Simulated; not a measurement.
# Cs4As6, r2SCAN: a self-consistent calculation at fixed positions

Program: an electronic-structure code (development build), plane waves with its own PAW datasets. The cell is a known structure type with other elements put in, at an estimated volume. It was generated, and needn't be a real material.

## Input

Lengths are in Å, energies in eV and positions fractional. Keys for the starting density, mixing and convergence are left out.

```yaml
crystal:
  lattice:
    - [-5.120301, 0.0, 4.846109]
    - [5.120301, 0.0, 4.846109]
    - [0.0, 7.701503, 4.846109]
  atoms:
    - { symbol: Cs, position: [0.75, 0.25, 0.5] }
    - { symbol: Cs, position: [0.25, 0.75, 0.5] }
    - { symbol: As, position: [0.1246, 0.1246, 0.1424] }
    - { symbol: As, position: [0.267, 0.267, 0.8576] }
    - { symbol: As, position: [0.8754, 0.8754, 0.8576] }
    - { symbol: As, position: [0.733, 0.733, 0.1424] }
    - { symbol: As, position: [0.8565, 0.8565, 0.287] }
    - { symbol: As, position: [0.1435, 0.1435, 0.713] }
    - { symbol: Cs, position: [0.71227, 0.28773, 0.0] }
    - { symbol: Cs, position: [0.28773, 0.71227, 0.0] }
kpoints:
  mp_grid: { grid: [3, 3, 3], shift: [0.5, 0.5, 0.5] }
magnetization:
  spin_polarized: false
scf:
  occupations: { method: fermi_dirac }
  lower_state_search: "off"
hamiltonian:
  pseudopotentials: { kind: paw }
  xc: r2scan
basis:
  ecutwfc: 500
```

## Result

- Free energy: -51935.6634 eV per cell, -5193.5663 eV per atom (its zero depends on the PAW datasets)
- Energy extrapolated to zero smearing: -51935.6626 eV per cell
- Valence electrons: 126
- k-points at the start of the run: 8
- Spin: not polarised

Electrons near each atom are the smooth valence density's integral over a sphere (radii in Å: Cs 1.40, As 1.40). The spheres may overlap, only waves up to 11 Å⁻¹ are summed, and the values aren't ionic charges.

| Atom | Electrons |
|---|---|
| Cs 1 | 6.68 |
| Cs 2 | 6.68 |
| As 3 | 14.46 |
| As 4 | 14.46 |
| As 5 | 14.46 |
| As 6 | 14.46 |
| As 7 | 14.44 |
| As 8 | 14.44 |
| Cs 9 | 6.70 |
| Cs 10 | 6.70 |

Long-wave Fourier components of the smooth valence density, as its integral over the cell times exp(-iG·r), in electrons:

| h k l | d, Å | Re | Im |
|---|---|---|---|
| 0 0 1 | 7.702 | 28.7 | 0.00 |
| 0 1 0 | 6.402 | 30.1 | 0.00 |
| 0 1 1 | 6.402 | 30.1 | 0.00 |
| 1 0 0 | 6.402 | 30.1 | 0.00 |
| 1 0 1 | 6.402 | 30.1 | 0.00 |
| 1 -1 0 | 5.120 | 55.1 | 0.00 |
| 1 1 1 | 4.846 | -14.3 | 0.00 |
| 1 -1 1 | 4.264 | 25.6 | 0.00 |
| 1 -1 -1 | 4.264 | 25.6 | 0.00 |
| 0 1 2 | 4.148 | -20.5 | 0.00 |
| 0 1 -1 | 4.148 | -20.5 | 0.00 |
| 1 0 2 | 4.148 | -20.5 | 0.00 |
| 1 0 -1 | 4.148 | -20.5 | 0.00 |
| 1 1 0 | 4.102 | -9.88 | 0.00 |

This state isn't known to be the ground state.
